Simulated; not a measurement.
# Sb2Cl4Al3As3, PBE: a self-consistent calculation at fixed positions

Program: an electronic-structure code (development build), plane waves with its own PAW datasets. The cell is a stack of two films. It was generated, and needn't be a real material.

## Input

Lengths are in Å, energies in eV and positions fractional. Keys for the starting density, mixing and convergence are left out.

```yaml
crystal:
  lattice:
    - [4.511126, -0.039425, 0.038998]
    - [-2.289706, 3.757031, 0.07427]
    - [0.159108, 0.441753, 17.95112]
  atoms:
    - { symbol: Sb, position: [0.704022, 0.520272, 0.130553] }
    - { symbol: Sb, position: [0.022268, 0.204674, 0.399247] }
    - { symbol: Cl, position: [0.057396, 0.205135, 0.201893] }
    - { symbol: Cl, position: [0.331012, 0.883214, 0.470719] }
    - { symbol: Cl, position: [0.384165, 0.862678, 0.06298] }
    - { symbol: Cl, position: [0.686051, 0.552196, 0.336511] }
    - { symbol: Al, position: [0.665681, 0.29564, 0.608637] }
    - { symbol: Al, position: [0.993715, 0.93396, 0.75152] }
    - { symbol: Al, position: [0.29965, 0.613518, 0.90259] }
    - { symbol: As, position: [0.973704, 0.943107, 0.641766] }
    - { symbol: As, position: [0.325571, 0.626004, 0.782883] }
    - { symbol: As, position: [0.630483, 0.242256, 0.938247] }
kpoints:
  mp_grid: { grid: [5, 5, 1], shift: [0.0, 0.5, 0.5] }
magnetization:
  spin_polarized: false
scf:
  occupations: { method: fermi_dirac }
  lower_state_search: "off"
hamiltonian:
  pseudopotentials: { kind: paw }
  xc: pbe
basis:
  ecutwfc: 420
```

## Result

- Free energy: -33467.1719 eV per cell, -2788.9310 eV per atom (its zero depends on the PAW datasets)
- Energy extrapolated to zero smearing: -33467.0790 eV per cell
- Valence electrons: 112
- k-points at the start of the run: 13
- Spin: not polarised

Electrons near each atom are the smooth valence density's integral over a sphere (radii in Å: Sb 1.40, Cl 1.28, Al 1.40, As 1.40). The spheres may overlap, only waves up to 11 Å⁻¹ are summed, and the values aren't ionic charges.

| Atom | Electrons |
|---|---|
| Sb 1 | 12.77 |
| Sb 2 | 12.79 |
| Cl 3 | 6.16 |
| Cl 4 | 6.16 |
| Cl 5 | 6.20 |
| Cl 6 | 6.17 |
| Al 7 | 1.79 |
| Al 8 | 2.60 |
| Al 9 | 2.29 |
| As 10 | 14.42 |
| As 11 | 14.31 |
| As 12 | 14.00 |

Long-wave Fourier components of the smooth valence density, as its integral over the cell times exp(-iG·r), in electrons:

| h k l | d, Å | Re | Im |
|---|---|---|---|
| 0 0 1 | 17.932 | 3.85 | 2.12 |
| 0 0 2 | 8.966 | -1.57 | 0.96 |
| 0 0 3 | 5.977 | 2.41 | -16.1 |
| 0 0 4 | 4.483 | -21.3 | 15.6 |
| 1 -1 0 | 3.893 | 4.39 | 0.62 |
| 1 0 0 | 3.829 | 2.80 | 4.05 |
| 1 -1 -1 | 3.812 | -10.3 | -5.24 |
| 1 -1 1 | 3.796 | -23.8 | -17.2 |
| 1 0 1 | 3.776 | -12.5 | 6.00 |
| 0 1 0 | 3.733 | -0.94 | -4.11 |
| 1 0 -1 | 3.714 | -36.0 | 13.0 |
| 0 1 1 | 3.692 | -28.4 | 4.18 |
| 0 1 -1 | 3.619 | -2.72 | -10.5 |
| 0 0 5 | 3.586 | 10.7 | 10.6 |

This state isn't known to be the ground state.
